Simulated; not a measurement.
# O2S2Br6, a composed functional: a self-consistent calculation at fixed positions

Program: an electronic-structure code (development build), plane waves with its own PAW datasets. The cell is disordered. It was generated, and needn't be a real material.

## Input

Lengths are in Å, energies in eV and positions fractional. Keys for the starting density, mixing and convergence are left out.

```yaml
crystal:
  lattice:
    - [7.210524, 0.302171, 0.709957]
    - [-0.220396, 6.691795, -0.529771]
    - [0.069925, 1.535071, 5.52321]
  atoms:
    - { symbol: O, position: [0.432268, 0.617447, 0.102479] }
    - { symbol: O, position: [0.724847, 0.937468, 0.932606] }
    - { symbol: S, position: [0.096176, 0.377771, 0.871547] }
    - { symbol: S, position: [0.890151, 0.087977, 0.280136] }
    - { symbol: Br, position: [0.199377, 0.930984, 0.873206] }
    - { symbol: Br, position: [0.143113, 0.721442, 0.426958] }
    - { symbol: Br, position: [0.559167, 0.810558, 0.549695] }
    - { symbol: Br, position: [0.305558, 0.213753, 0.311149] }
    - { symbol: Br, position: [0.797857, 0.547314, 0.212078] }
    - { symbol: Br, position: [0.679463, 0.356517, 0.77238] }
kpoints:
  mp_grid: { grid: [3, 3, 3], shift: [0.0, 0.0, 0.5] }
magnetization:
  spin_polarized: false
scf:
  occupations: { method: fermi_dirac }
  lower_state_search: "off"
hamiltonian:
  pseudopotentials: { kind: paw }
  xc: { exchange: { pbe: 0.86, rpw86: 0.14 }, correlation: lyp }
basis:
  ecutwfc: 420
```

## Result

- Free energy: -19659.6442 eV per cell, -1965.9644 eV per atom (its zero depends on the PAW datasets)
- Energy extrapolated to zero smearing: -19659.3630 eV per cell
- Valence electrons: 66
- k-points at the start of the run: 14
- Spin: not polarised

Electrons near each atom are the smooth valence density's integral over a sphere (radii in Å: O 0.95, S 1.32, Br 1.40). The spheres may overlap, only waves up to 11 Å⁻¹ are summed, and the values aren't ionic charges.

| Atom | Electrons |
|---|---|
| O 1 | 5.14 |
| O 2 | 5.13 |
| S 3 | 4.69 |
| S 4 | 4.67 |
| Br 5 | 5.74 |
| Br 6 | 5.72 |
| Br 7 | 5.70 |
| Br 8 | 5.73 |
| Br 9 | 5.68 |
| Br 10 | 5.71 |

Long-wave Fourier components of the smooth valence density, as its integral over the cell times exp(-iG·r), in electrons:

| h k l | d, Å | Re | Im |
|---|---|---|---|
| 1 0 0 | 7.200 | -0.85 | 0.95 |
| 0 1 0 | 6.592 | 0.32 | 4.89 |
| 0 0 1 | 5.588 | 5.70 | -3.93 |
| 1 -1 0 | 4.915 | 0.91 | 4.00 |
| 1 1 0 | 4.810 | 2.65 | -5.11 |
| 0 1 1 | 4.733 | 0.15 | 0.99 |
| 1 0 1 | 4.694 | -1.86 | 1.24 |
| 1 0 -1 | 4.179 | 2.25 | 3.92 |
| 1 1 1 | 4.120 | 2.91 | -0.93 |
| 0 1 -1 | 3.909 | -2.01 | -4.67 |
| 1 -1 -1 | 3.808 | 3.22 | 10.0 |
| 2 0 0 | 3.600 | -8.74 | -4.30 |
| 1 -1 1 | 3.583 | 3.15 | -1.06 |
| 1 1 -1 | 3.304 | 1.52 | 0.09 |

This state isn't known to be the ground state.
